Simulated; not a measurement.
# Cr2F6, r2SCAN +U: a self-consistent calculation at fixed positions

Program: an electronic-structure code (development build), plane waves with its own PAW datasets. The cell matches entry 2102655 of the Crystallography Open Database, at 1.028 times its volume per atom.

## Input

Lengths are in Å, energies in eV and positions fractional. Keys for the starting density, mixing and convergence are left out.

```yaml
crystal:
  lattice:
    - [2.41543283, 1.39455161, 4.45369275]
    - [-2.41543283, 1.39455161, 4.45369275]
    - [0.0, -2.78910322, 4.45369275]
  atoms:
    - { symbol: Cr, position: [0.0, 0.0, 0.0] }
    - { symbol: Cr, position: [0.5, 0.5, 0.5] }
    - { symbol: F, position: [0.8919, 0.6081, 0.25] }
    - { symbol: F, position: [0.25, 0.8919, 0.6081] }
    - { symbol: F, position: [0.6081, 0.25, 0.8919] }
    - { symbol: F, position: [0.1081, 0.3919, 0.75] }
    - { symbol: F, position: [0.75, 0.1081, 0.3919] }
    - { symbol: F, position: [0.3919, 0.75, 0.1081] }
kpoints:
  mp_grid: { grid: [5, 5, 5], shift: [0.5, 0.5, 0.5] }
magnetization:
  spin_polarized: true
scf:
  occupations: { method: fermi_dirac }
hamiltonian:
  pseudopotentials: { kind: paw }
  xc: r2scan
  hubbard:
    projectors: all-electron-ortho-atomic
    sites: [{ species: Cr, l: d, u_eff: 5.13 }]
basis:
  ecutwfc: 500
```

## Result

- Free energy: -11626.5365 eV per cell, -1453.3171 eV per atom (its zero depends on the PAW datasets)
- Energy extrapolated to zero smearing: -11626.5365 eV per cell
- Valence electrons: 70
- k-points at the start of the run: 63 (the crystal's symmetry wasn't imposed)
- Spin: collinear
- Total spin moment of the cell: about 6.0 μB

Electrons near each atom are the smooth valence density's integral over a sphere (radii in Å: Cr 1.40, F 0.96). The spheres may overlap, only waves up to 11 Å⁻¹ are summed, and the values aren't ionic charges. The spin moments are the program's own, from other spheres that don't overlap.

| Atom | Electrons | Spin moment, μB |
|---|---|---|
| Cr 1 | 14.10 | 2.45 |
| Cr 2 | 14.10 | 2.45 |
| F 3 | 6.81 | 0.01 |
| F 4 | 6.81 | 0.01 |
| F 5 | 6.81 | 0.01 |
| F 6 | 6.81 | 0.01 |
| F 7 | 6.81 | 0.01 |
| F 8 | 6.81 | 0.01 |

Long-wave Fourier components of the smooth valence density, as its integral over the cell times exp(-iG·r), in electrons:

| h k l | d, Å | Re | Im |
|---|---|---|---|
| 1 1 0 | 3.546 | 22.9 | 0.00 |
| 0 1 1 | 3.546 | 22.9 | 0.00 |
| 1 0 1 | 3.546 | 22.9 | 0.00 |
| 1 1 2 | 2.610 | 14.0 | 0.00 |
| 1 2 1 | 2.610 | 14.0 | 0.00 |
| 2 1 1 | 2.610 | 14.0 | 0.00 |
| 0 1 -1 | 2.415 | 1.70 | 0.00 |
| 1 0 -1 | 2.415 | 1.70 | 0.00 |
| 1 -1 0 | 2.415 | 1.70 | 0.00 |
| 2 2 2 | 2.227 | -12.1 | 0.00 |
| 0 1 2 | 2.123 | 21.6 | 0.00 |
| 1 0 2 | 2.123 | -21.6 | 0.00 |
| 1 2 0 | 2.123 | 21.6 | 0.00 |
| 2 1 0 | 2.123 | -21.6 | 0.00 |

This state isn't known to be the ground state.
